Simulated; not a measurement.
# Cl8Tl4Rh, r2SCAN: a self-consistent calculation at fixed positions

Program: an electronic-structure code (development build), plane waves with its own PAW datasets. The cell is a slab in vacuum. It was generated, and needn't be a real material.

## Input

Lengths are in Å, energies in eV and positions fractional. Keys for the starting density, mixing and convergence are left out.

```yaml
crystal:
  lattice:
    - [11.592034, 0.0, 0.0]
    - [2.5118, -9.866095, 0.0]
    - [0.0, 0.0, 15.676462]
  atoms:
    - { symbol: Cl, position: [0.208481, 0.367152, 0.126515] }
    - { symbol: Cl, position: [0.190335, 0.719721, 0.046651] }
    - { symbol: Tl, position: [0.753717, 0.255317, 0.147546] }
    - { symbol: Tl, position: [0.638571, 0.840356, 0.017424] }
    - { symbol: Rh, position: [0.434559, 0.107758, 0.194385] }
    - { symbol: Cl, position: [0.537406, 0.561656, 0.083508] }
    - { symbol: Cl, position: [0.851061, 0.543665, 0.091846] }
    - { symbol: Tl, position: [0.377432, 0.449558, 0.102999] }
    - { symbol: Tl, position: [0.018023, 0.642032, 0.063186] }
    - { symbol: Cl, position: [0.514415, 0.158507, 0.062178] }
    - { symbol: Cl, position: [0.378424, 0.936917, 0.112055] }
    - { symbol: Cl, position: [0.877338, 0.925186, 0.112665] }
    - { symbol: Cl, position: [0.020418, 0.16703, 0.056014] }
kpoints:
  mp_grid: { grid: [2, 2, 1], shift: [0.0, 0.0, 0.0] }
magnetization:
  spin_polarized: false
scf:
  occupations: { method: fermi_dirac }
  lower_state_search: "off"
hamiltonian:
  pseudopotentials: { kind: paw }
  xc: r2scan
basis:
  ecutwfc: 500
```

## Result

- Free energy: -60921.1296 eV per cell, -4686.2407 eV per atom (its zero depends on the PAW datasets)
- Energy extrapolated to zero smearing: -60920.9508 eV per cell
- Valence electrons: 125
- k-points at the start of the run: 4
- Spin: not polarised

Electrons near each atom are the smooth valence density's integral over a sphere (radii in Å: Cl 1.28, Tl 1.40, Rh 1.40). The spheres may overlap, only waves up to 11 Å⁻¹ are summed, and the values aren't ionic charges.

| Atom | Electrons |
|---|---|
| Cl 1 | 6.18 |
| Cl 2 | 6.20 |
| Tl 3 | 11.06 |
| Tl 4 | 11.07 |
| Rh 5 | 15.88 |
| Cl 6 | 6.18 |
| Cl 7 | 6.16 |
| Tl 8 | 11.27 |
| Tl 9 | 11.22 |
| Cl 10 | 6.18 |
| Cl 11 | 6.14 |
| Cl 12 | 6.11 |
| Cl 13 | 6.06 |

Long-wave Fourier components of the smooth valence density, as its integral over the cell times exp(-iG·r), in electrons:

| h k l | d, Å | Re | Im |
|---|---|---|---|
| 0 0 1 | 15.677 | 93.8 | -67.5 |
| 1 0 0 | 11.234 | -17.2 | -0.91 |
| 0 1 0 | 9.866 | 0.82 | -6.33 |
| 1 0 1 | 9.131 | -10.5 | 15.5 |
| 1 0 -1 | 9.131 | -3.30 | -12.9 |
| 1 1 0 | 8.530 | -17.0 | 20.4 |
| 0 1 1 | 8.350 | -20.3 | 1.85 |
| 0 1 -1 | 8.350 | 11.5 | 7.56 |
| 0 0 2 | 7.838 | 29.8 | -85.9 |
| 1 1 1 | 7.492 | 2.04 | 23.4 |
| 1 1 -1 | 7.492 | -22.4 | 6.05 |
| 1 -1 0 | 6.645 | -11.0 | -6.89 |
| 1 0 2 | 6.428 | 6.71 | 14.0 |
| 1 0 -2 | 6.428 | 12.9 | -4.85 |

This state isn't known to be the ground state.
